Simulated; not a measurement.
# La3Rh3As3, r2SCANh: a self-consistent calculation at fixed positions

Program: an electronic-structure code (development build), plane waves with its own PAW datasets. The cell is a known structure type with other elements put in, then strained and with its atoms displaced. It was generated, and needn't be a real material.

## Input

Lengths are in Å, energies in eV and positions fractional. Keys for the starting density, mixing and convergence are left out.

```yaml
crystal:
  lattice:
    - [7.383978, -0.282477, 0.057859]
    - [-3.936621, 6.31574, 0.027753]
    - [0.033151, 0.037501, 4.05897]
  atoms:
    - { symbol: La, position: [0.584873, 0.995268, 0.582607] }
    - { symbol: La, position: [0.366382, 0.48675, 0.442147] }
    - { symbol: La, position: [0.957349, 0.55574, 0.50047] }
    - { symbol: Rh, position: [0.237709, 0.033206, 0.048266] }
    - { symbol: Rh, position: [0.731723, 0.735855, 0.954211] }
    - { symbol: Rh, position: [0.00752, 0.283113, 0.983693] }
    - { symbol: As, position: [0.038942, 0.03419, 0.476509] }
    - { symbol: As, position: [0.312696, 0.649149, 0.938586] }
    - { symbol: As, position: [0.624586, 0.302713, 0.956314] }
kpoints:
  mp_grid: { grid: [2, 2, 3], shift: [0, 0, 0] }
magnetization:
  spin_polarized: false
scf:
  occupations: { method: fermi_dirac }
hamiltonian:
  pseudopotentials: { kind: paw }
  xc: r2scanh
basis:
  ecutwfc: 500
```

## Result

The hybrid ran on the mesh above. Its free energy and density were then corrected to a 3×3×5 mesh, by adding the change that an r2SCAN run showed between the two meshes.

- Free energy: -52635.2142 eV per cell, -5848.3571 eV per atom (its zero depends on the PAW datasets)
- Valence electrons: 129
- k-points at the start of the run: 8
- Spin: not polarised

Electrons near each atom are the smooth valence density's integral over a sphere (radii in Å: La 1.40, Rh 1.40, As 1.40). The spheres may overlap, only waves up to 11 Å⁻¹ are summed, and the values aren't ionic charges.

| Atom | Electrons |
|---|---|
| La 1 | 8.42 |
| La 2 | 8.63 |
| La 3 | 8.31 |
| Rh 4 | 16.38 |
| Rh 5 | 16.16 |
| Rh 6 | 16.41 |
| As 7 | 14.28 |
| As 8 | 14.89 |
| As 9 | 14.43 |

Long-wave Fourier components of the smooth valence density, as its integral over the cell times exp(-iG·r), in electrons:

| h k l | d, Å | Re | Im |
|---|---|---|---|
| 1 -1 0 | 6.551 | 9.82 | 5.38 |
| 0 1 0 | 6.160 | 3.22 | -5.21 |
| 1 0 0 | 6.116 | 8.12 | -6.78 |
| 0 0 1 | 4.058 | 32.0 | 8.05 |
| 1 -2 0 | 3.712 | 21.7 | -24.4 |
| 2 -1 0 | 3.683 | 17.3 | 8.25 |
| 1 1 0 | 3.474 | 7.73 | -16.6 |
| 1 -1 1 | 3.457 | -9.46 | -8.31 |
| 1 -1 -1 | 3.442 | 2.07 | 4.29 |
| 0 1 1 | 3.419 | -11.4 | -8.33 |
| 1 0 1 | 3.419 | -16.6 | -5.51 |
| 0 1 -1 | 3.359 | -3.51 | 1.48 |
| 1 0 -1 | 3.345 | -0.40 | 5.65 |
| 2 -2 0 | 3.276 | -6.40 | -6.15 |

This state isn't known to be the ground state.
